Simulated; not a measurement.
# F6O2Au, RPBE: a self-consistent calculation at fixed positions

Program: an electronic-structure code (development build), plane waves with its own PAW datasets. The cell is a crystal's, with a point defect. It was generated, and needn't be a real material.

## Input

Lengths are in Å, energies in eV and positions fractional. Keys for the starting density, mixing and convergence are left out.

```yaml
crystal:
  lattice:
    - [4.829884, -0.025258, 0.022518]
    - [-1.045105, 4.85987, -0.026011]
    - [-0.026572, -1.036342, 4.95994]
  atoms:
    - { symbol: F, position: [0.307796, 0.953979, 0.205412] }
    - { symbol: F, position: [0.695417, 0.051797, 0.802403] }
    - { symbol: F, position: [0.99374, 0.990392, 0.995752] }
    - { symbol: F, position: [0.227304, 0.313224, 0.912772] }
    - { symbol: F, position: [0.772958, 0.677895, 0.090299] }
    - { symbol: O, position: [0.457385, 0.564977, 0.44886] }
    - { symbol: O, position: [0.537272, 0.429316, 0.55214] }
    - { symbol: F, position: [0.08269, 0.758559, 0.676375] }
    - { symbol: Au, position: [0.920884, 0.236119, 0.32293] }
kpoints:
  mp_grid: { grid: [4, 4, 4], shift: [0.5, 0.5, 0.5] }
magnetization:
  spin_polarized: false
scf:
  occupations: { method: cold, width: 0.1298 }
  lower_state_search: "off"
hamiltonian:
  pseudopotentials: { kind: paw }
  xc: rpbe
basis:
  ecutwfc: 420
```

## Result

- Free energy: -19138.5812 eV per cell, -2126.5090 eV per atom (its zero depends on the PAW datasets)
- Energy extrapolated to zero smearing: -19138.5799 eV per cell
- Valence electrons: 73
- k-points at the start of the run: 32
- Spin: not polarised

Electrons near each atom are the smooth valence density's integral over a sphere (radii in Å: F 0.96, O 0.95, Au 1.40). The spheres may overlap, only waves up to 11 Å⁻¹ are summed, and the values aren't ionic charges.

| Atom | Electrons |
|---|---|
| F 1 | 6.48 |
| F 2 | 6.48 |
| F 3 | 6.50 |
| F 4 | 6.47 |
| F 5 | 6.48 |
| O 6 | 6.33 |
| O 7 | 6.36 |
| F 8 | 6.48 |
| Au 9 | 17.53 |

Long-wave Fourier components of the smooth valence density, as its integral over the cell times exp(-iG·r), in electrons:

| h k l | d, Å | Re | Im |
|---|---|---|---|
| 0 0 1 | 4.955 | 1.59 | -8.11 |
| 0 1 0 | 4.747 | 5.50 | -8.90 |
| 1 0 0 | 4.712 | 12.6 | 4.13 |
| 0 1 -1 | 3.853 | 19.4 | 4.12 |
| 1 -1 0 | 3.786 | 7.37 | 6.68 |
| 1 0 -1 | 3.495 | 3.44 | 4.66 |
| 1 0 1 | 3.340 | 9.42 | -6.15 |
| 1 -1 1 | 3.217 | 12.9 | -0.56 |
| 0 1 1 | 3.118 | 5.05 | 2.44 |
| 1 1 0 | 3.028 | 11.8 | -4.69 |
| 1 -1 -1 | 2.836 | 3.55 | -4.45 |
| 1 1 -1 | 2.793 | 8.97 | 4.76 |
| 0 0 2 | 2.478 | -2.16 | 4.39 |
| 1 1 1 | 2.415 | -34.5 | -0.06 |

This state isn't known to be the ground state.
